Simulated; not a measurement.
# Yb2As2, r2SCAN: a self-consistent calculation at fixed positions

Program: an electronic-structure code (development build), plane waves with its own PAW datasets. The cell is strained, with displaced atoms. It was generated, and needn't be a real material.

## Input

Lengths are in Å, energies in eV and positions fractional. Keys for the starting density, mixing and convergence are left out.

```yaml
crystal:
  lattice:
    - [-2.8769, 5.776652, 2.946453]
    - [2.831235, 0.030928, 2.838931]
    - [2.862023, 2.880817, 0.000141]
  atoms:
    - { symbol: Yb, position: [0.995762, 0.012979, 0.990738] }
    - { symbol: Yb, position: [0.504843, 0.520005, 0.004096] }
    - { symbol: As, position: [0.259227, 0.766693, 0.486569] }
    - { symbol: As, position: [0.760438, 0.248926, 0.50676] }
kpoints:
  mp_grid: { grid: [3, 5, 5], shift: [0.5, 0.5, 0.0] }
magnetization:
  spin_polarized: false
scf:
  occupations: { method: fermi_dirac, width: 0.1123 }
  lower_state_search: standard
hamiltonian:
  pseudopotentials: { kind: paw }
  xc: r2scan
basis:
  ecutwfc: 500
```

## Result

- Free energy: -37346.4718 eV per cell, -9336.6179 eV per atom (its zero depends on the PAW datasets)
- Energy extrapolated to zero smearing: -37346.2949 eV per cell
- Valence electrons: 78
- k-points at the start of the run: 38
- Spin: not polarised

Electrons near each atom are the smooth valence density's integral over a sphere (radii in Å: Yb 1.40, As 1.40). The spheres may overlap, only waves up to 11 Å⁻¹ are summed, and the values aren't ionic charges.

| Atom | Electrons |
|---|---|
| Yb 1 | 22.01 |
| Yb 2 | 22.01 |
| As 3 | 14.23 |
| As 4 | 14.29 |

Long-wave Fourier components of the smooth valence density, as the integral over the cell of the density times exp(-iG·r), in electrons:

| h k l | d, Å | Re | Im |
|---|---|---|---|
| 1 0 0 | 6.697 | 0.11 | 1.24 |
| 1 0 1 | 3.457 | -1.53 | 2.55 |
| 0 1 1 | 3.440 | 0.37 | 2.27 |
| 0 1 0 | 3.420 | 1.32 | 0.70 |
| 2 0 0 | 3.349 | 13.2 | 2.56 |
| 0 0 1 | 3.313 | 13.0 | 0.11 |
| 1 1 1 | 3.313 | 12.8 | -1.14 |
| 1 -1 0 | 3.266 | 12.8 | 3.78 |
| 2 0 1 | 2.876 | 51.3 | -1.63 |
| 1 1 0 | 2.865 | 51.1 | -5.52 |
| 1 -1 -1 | 2.858 | 51.2 | 2.04 |
| 2 1 1 | 2.651 | 0.05 | 3.69 |
| 1 0 -1 | 2.643 | 1.09 | -0.51 |
| 2 -1 0 | 2.612 | -1.26 | 1.12 |

This state isn't known to be the ground state.
